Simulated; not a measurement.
# Ru2O4, PBEsol: a self-consistent calculation at fixed positions

Program: an electronic-structure code (development build), plane waves with its own PAW datasets. The cell matches entry 2101931 of the Crystallography Open Database, at 0.970 times its volume per atom.

## Input

Lengths are in Å, energies in eV and positions fractional. Keys for the starting density, mixing and convergence are left out.

```yaml
crystal:
  lattice:
    - [4.44101362, 0.0, 0.0]
    - [0.0, 4.3897388, 0.0]
    - [0.0, 0.0, 3.06203757]
  atoms:
    - { symbol: Ru, position: [0.0, 0.0, 0.0] }
    - { symbol: Ru, position: [0.5, 0.5, 0.5] }
    - { symbol: O, position: [0.3101, 0.3005, 0.0] }
    - { symbol: O, position: [0.6899, 0.6995, 0.0] }
    - { symbol: O, position: [0.8101, 0.1995, 0.5] }
    - { symbol: O, position: [0.1899, 0.8005, 0.5] }
kpoints:
  mp_grid: { grid: [4, 4, 6], shift: [0.0, 0.0, 0.0] }
magnetization:
  spin_polarized: false
scf:
  occupations: { method: fermi_dirac, width: 0.0966 }
  lower_state_search: "off"
hamiltonian:
  pseudopotentials: { kind: paw }
  xc: pbesol
basis:
  ecutwfc: 420
```

## Result

- Free energy: -13872.7868 eV per cell, -2312.1311 eV per atom (its zero depends on the PAW datasets)
- Energy extrapolated to zero smearing: -13872.7319 eV per cell
- Valence electrons: 56
- k-points at the start of the run: 36
- Spin: not polarised

Electrons near each atom are the smooth valence density's integral over a sphere (radii in Å: Ru 1.40, O 0.95). The spheres may overlap, only waves up to 11 Å⁻¹ are summed, and the values aren't ionic charges.

| Atom | Electrons |
|---|---|
| Ru 1 | 16.16 |
| Ru 2 | 16.16 |
| O 3 | 5.77 |
| O 4 | 5.77 |
| O 5 | 5.77 |
| O 6 | 5.77 |

Long-wave Fourier components of the smooth valence density, as its integral over the cell times exp(-iG·r), in electrons:

| h k l | d, Å | Re | Im |
|---|---|---|---|
| 1 1 0 | 3.122 | 21.7 | 0.00 |
| 1 -1 0 | 3.122 | 21.7 | 0.00 |
| 1 0 1 | 2.521 | 10.2 | 0.00 |
| 1 0 -1 | 2.521 | 10.2 | 0.00 |
| 0 1 1 | 2.511 | 11.1 | 0.00 |
| 0 1 -1 | 2.511 | 11.1 | 0.00 |
| 2 0 0 | 2.220 | 3.72 | 0.00 |
| 0 2 0 | 2.195 | 2.60 | 0.00 |
| 1 1 1 | 2.186 | -11.7 | 0.00 |
| 1 1 -1 | 2.186 | -11.7 | 0.00 |
| 1 -1 1 | 2.186 | 11.7 | 0.00 |
| 1 -1 -1 | 2.186 | 11.7 | 0.00 |
| 2 1 0 | 1.981 | 7.76 | 0.00 |
| 2 -1 0 | 1.981 | -7.76 | 0.00 |

This state isn't known to be the ground state.
